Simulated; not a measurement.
# Co4C4O12, PBE +U: a self-consistent calculation at fixed positions

Program: an electronic-structure code (development build), plane waves with its own PAW datasets. The cell matches entry 9000101 of the Crystallography Open Database, at 1.011 times its volume per atom.

## Input

Lengths are in Å, energies in eV and positions fractional. Keys for the starting density, mixing and convergence are left out.

```yaml
crystal:
  lattice:
    - [0.0, 2.69939964, 10.00922645]
    - [4.67548914, 0.0, 0.0]
    - [0.0, -2.69939964, 5.00461322]
  atoms:
    - { symbol: Co, position: [0.0, 0.0, 0.0] }
    - { symbol: Co, position: [0.5, 0.5, 0.0] }
    - { symbol: Co, position: [0.0, 0.5, 0.5] }
    - { symbol: Co, position: [0.5, 0.0, 0.5] }
    - { symbol: C, position: [0.25, 0.0, 0.25] }
    - { symbol: C, position: [0.75, 0.5, 0.25] }
    - { symbol: C, position: [0.25, 0.5, 0.75] }
    - { symbol: C, position: [0.75, 0.0, 0.75] }
    - { symbol: O, position: [0.25, 0.2761, 0.25] }
    - { symbol: O, position: [0.75, 0.7761, 0.25] }
    - { symbol: O, position: [0.38805, 0.86195, 0.9739] }
    - { symbol: O, position: [0.88805, 0.36195, 0.9739] }
    - { symbol: O, position: [0.11195, 0.86195, 0.5261] }
    - { symbol: O, position: [0.61195, 0.36195, 0.5261] }
    - { symbol: O, position: [0.25, 0.2239, 0.75] }
    - { symbol: O, position: [0.75, 0.7239, 0.75] }
    - { symbol: O, position: [0.11195, 0.63805, 0.0261] }
    - { symbol: O, position: [0.61195, 0.13805, 0.0261] }
    - { symbol: O, position: [0.38805, 0.63805, 0.4739] }
    - { symbol: O, position: [0.88805, 0.13805, 0.4739] }
kpoints:
  mp_grid: { grid: [3, 4, 5], shift: [0.5, 0.0, 0.5] }
magnetization:
  spin_polarized: true
scf:
  occupations: { method: fermi_dirac }
hamiltonian:
  pseudopotentials: { kind: paw }
  xc: pbe
  hubbard:
    projectors: all-electron-ortho-atomic
    sites: [{ species: Co, l: d, u_eff: 4.32 }]
basis:
  ecutwfc: 420
```

## Result

- Free energy: -28307.0073 eV per cell, -1415.3504 eV per atom (its zero depends on the PAW datasets)
- Energy extrapolated to zero smearing: -28307.0073 eV per cell
- Valence electrons: 156
- k-points at the start of the run: 31 (the crystal's symmetry wasn't imposed)
- Spin: collinear
- Total spin moment of the cell: about 0.0 μB

Electrons near each atom are the smooth valence density's integral over a sphere (radii in Å: Co 1.39, C 1.06, O 0.95). The spheres may overlap, only waves up to 11 Å⁻¹ are summed, and the values aren't ionic charges. The spin moments are the program's own, from other spheres that don't overlap.

| Atom | Electrons | Spin moment, μB |
|---|---|---|
| Co 1 | 16.29 | -2.62 |
| Co 2 | 16.29 | -2.62 |
| Co 3 | 16.29 | 2.62 |
| Co 4 | 16.29 | 2.62 |
| C 5 | 5.87 | 0.00 |
| C 6 | 5.87 | 0.00 |
| C 7 | 5.87 | 0.00 |
| C 8 | 5.87 | 0.00 |
| O 9 | 5.98 | 0.00 |
| O 10 | 5.98 | 0.00 |
| O 11 | 5.99 | 0.00 |
| O 12 | 5.99 | 0.00 |
| O 13 | 5.98 | 0.00 |
| O 14 | 5.98 | 0.00 |
| O 15 | 5.98 | 0.00 |
| O 16 | 5.98 | 0.00 |
| O 17 | 5.99 | 0.00 |
| O 18 | 5.99 | 0.00 |
| O 19 | 5.98 | 0.00 |
| O 20 | 5.98 | 0.00 |

Long-wave Fourier components of the smooth valence density, as its integral over the cell times exp(-iG·r), in electrons:

| h k l | d, Å | Re | Im |
|---|---|---|---|
| 2 0 0 | 3.564 | 30.9 | 0.00 |
| 1 1 1 | 3.564 | 30.9 | 0.00 |
| 1 -1 1 | 3.564 | 30.9 | 0.00 |
| 2 0 2 | 2.753 | 66.0 | 0.00 |
| 3 1 1 | 2.753 | 66.0 | 0.00 |
| 3 -1 1 | 2.753 | 66.0 | 0.00 |
| 4 0 2 | 2.502 | -8.12 | 0.00 |
| 1 1 -1 | 2.338 | 30.0 | 0.00 |
| 1 -1 -1 | 2.338 | 30.0 | 0.00 |
| 0 2 0 | 2.338 | 30.0 | 0.00 |
| 3 1 0 | 2.118 | 29.9 | 0.00 |
| 3 -1 0 | 2.118 | -29.9 | 0.00 |
| 1 1 2 | 2.118 | 29.9 | 0.00 |
| 1 -1 2 | 2.118 | -29.9 | 0.00 |

This state isn't known to be the ground state.
